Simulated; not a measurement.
# As6KVCs2, PBE with spin-orbit coupling: a self-consistent calculation at fixed positions

Program: an electronic-structure code (development build), plane waves with its own PAW datasets. The cell is a known structure type with other elements put in, at an estimated volume. It was generated, and needn't be a real material.

## Input

Lengths are in Å, energies in eV and positions fractional. Keys for the starting density, mixing and convergence are left out.

```yaml
crystal:
  lattice:
    - [0.0, 4.999125, 4.999125]
    - [4.999125, 0.0, 4.999125]
    - [4.999125, 4.999125, 0.0]
  atoms:
    - { symbol: As, position: [0.785, 0.215, 0.215] }
    - { symbol: As, position: [0.215, 0.785, 0.215] }
    - { symbol: As, position: [0.215, 0.785, 0.785] }
    - { symbol: As, position: [0.785, 0.215, 0.785] }
    - { symbol: As, position: [0.215, 0.215, 0.785] }
    - { symbol: As, position: [0.785, 0.785, 0.215] }
    - { symbol: K, position: [0.5, 0.5, 0.5] }
    - { symbol: V, position: [0.0, 0.0, 0.0] }
    - { symbol: Cs, position: [0.25, 0.25, 0.25] }
    - { symbol: Cs, position: [0.75, 0.75, 0.75] }
kpoints:
  mp_grid: { grid: [3, 3, 3], shift: [0.0, 0.0, 0.0] }
magnetization:
  noncollinear: true
  spin_orbit: true
scf:
  occupations: { method: gaussian, width: 0.0135 }
hamiltonian:
  pseudopotentials: { kind: paw_fr }
  xc: pbe
basis:
  ecutwfc: 420
```

## Result

- Free energy: -44933.3571 eV per cell, -4493.3357 eV per atom (its zero depends on the PAW datasets)
- Energy extrapolated to zero smearing: -44933.3548 eV per cell
- Valence electrons: 130
- k-points at the start of the run: 4
- Spin: spinor wavefunctions, with every site's spin moment under 0.01 μB

Electrons near each atom are the smooth valence density's integral over a sphere (radii in Å: As 1.40, K 1.40, V 1.40, Cs 1.40). The spheres may overlap, only waves up to 11 Å⁻¹ are summed, and the values aren't ionic charges.

| Atom | Electrons |
|---|---|
| As 1 | 14.13 |
| As 2 | 14.13 |
| As 3 | 14.13 |
| As 4 | 14.13 |
| As 5 | 14.13 |
| As 6 | 14.13 |
| K 7 | 8.11 |
| V 8 | 14.11 |
| Cs 9 | 6.71 |
| Cs 10 | 6.71 |

Long-wave Fourier components of the smooth valence density, as its integral over the cell times exp(-iG·r), in electrons:

| h k l | d, Å | Re | Im |
|---|---|---|---|
| 0 0 1 | 5.772 | 21.3 | 0.00 |
| 0 1 0 | 5.772 | 21.3 | 0.00 |
| 1 0 0 | 5.772 | 21.3 | 0.00 |
| 1 1 1 | 5.772 | 21.3 | 0.00 |
| 0 1 1 | 4.999 | 34.3 | 0.00 |
| 1 0 1 | 4.999 | 34.3 | 0.00 |
| 1 1 0 | 4.999 | 34.3 | 0.00 |
| 0 1 -1 | 3.535 | 5.19 | 0.00 |
| 1 0 -1 | 3.535 | 5.19 | 0.00 |
| 1 1 2 | 3.535 | 5.19 | 0.00 |
| 1 -1 0 | 3.535 | 5.19 | 0.00 |
| 1 2 1 | 3.535 | 5.19 | 0.00 |
| 2 1 1 | 3.535 | 5.19 | 0.00 |
| 0 1 2 | 3.015 | -0.15 | 0.00 |

This state isn't known to be the ground state.
